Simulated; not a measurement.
# O8P2In2, PBE: a self-consistent calculation at fixed positions

Program: an electronic-structure code (development build), plane waves with its own PAW datasets. The cell is strained, with displaced atoms. It was generated, and needn't be a real material.

## Input

Lengths are in Å, energies in eV and positions fractional. Keys for the starting density, mixing and convergence are left out.

```yaml
crystal:
  lattice:
    - [2.77869, 4.062896, 0.010105]
    - [2.746675, -4.041251, 0.013271]
    - [-0.029801, 0.002729, -6.975936]
  atoms:
    - { symbol: O, position: [0.712623, 0.758293, 0.720025] }
    - { symbol: O, position: [0.249001, 0.24817, 0.237041] }
    - { symbol: O, position: [0.743585, 0.702854, 0.256533] }
    - { symbol: O, position: [0.214747, 0.292982, 0.793713] }
    - { symbol: P, position: [0.383871, 0.675341, 0.752543] }
    - { symbol: P, position: [0.620262, 0.367486, 0.240409] }
    - { symbol: In, position: [0.970825, 0.972344, 0.962618] }
    - { symbol: In, position: [0.977602, 0.973951, 0.48402] }
    - { symbol: O, position: [0.229859, 0.737304, 0.95488] }
    - { symbol: O, position: [0.72188, 0.230408, 0.42735] }
    - { symbol: O, position: [0.765093, 0.292143, 0.038721] }
    - { symbol: O, position: [0.258549, 0.744266, 0.551663] }
kpoints:
  mp_grid: { grid: [4, 4, 3], shift: [0.0, 0.0, 0.5] }
magnetization:
  spin_polarized: false
scf:
  occupations: { method: fermi_dirac }
  lower_state_search: "off"
hamiltonian:
  pseudopotentials: { kind: paw }
  xc: pbe
basis:
  ecutwfc: 420
```

## Result

- Free energy: -17246.9160 eV per cell, -1437.2430 eV per atom (its zero depends on the PAW datasets)
- Energy extrapolated to zero smearing: -17246.9159 eV per cell
- Valence electrons: 84
- k-points at the start of the run: 26
- Spin: not polarised

Electrons near each atom are the smooth valence density's integral over a sphere (radii in Å: O 0.95, P 1.39, In 1.40). The spheres may overlap, only waves up to 11 Å⁻¹ are summed, and the values aren't ionic charges.

| Atom | Electrons |
|---|---|
| O 1 | 5.92 |
| O 2 | 5.69 |
| O 3 | 5.91 |
| O 4 | 5.74 |
| P 5 | 7.79 |
| P 6 | 8.01 |
| In 7 | 11.64 |
| In 8 | 11.46 |
| O 9 | 5.74 |
| O 10 | 5.79 |
| O 11 | 5.71 |
| O 12 | 5.78 |

Long-wave Fourier components of the smooth valence density, as the integral over the cell of the density times exp(-iG·r), in electrons:

| h k l | d, Å | Re | Im |
|---|---|---|---|
| 0 0 1 | 6.976 | 1.28 | 0.65 |
| 1 0 0 | 4.582 | 14.7 | 3.02 |
| 0 1 0 | 4.548 | 11.9 | 3.59 |
| 1 -1 0 | 4.052 | 16.4 | 1.39 |
| 1 0 -1 | 3.841 | -6.96 | -3.72 |
| 0 1 -1 | 3.823 | 8.01 | -5.01 |
| 1 0 1 | 3.818 | 11.6 | -0.51 |
| 0 1 1 | 3.797 | -13.4 | -1.22 |
| 1 -1 1 | 3.505 | -9.07 | -0.43 |
| 1 -1 -1 | 3.502 | 8.97 | -0.82 |
| 0 0 2 | 3.488 | 8.61 | 6.91 |
| 1 0 -2 | 2.784 | 14.9 | -3.96 |
| 0 1 -2 | 2.778 | 11.8 | -2.25 |
| 1 0 2 | 2.767 | 15.4 | 6.15 |

This state isn't known to be the ground state.
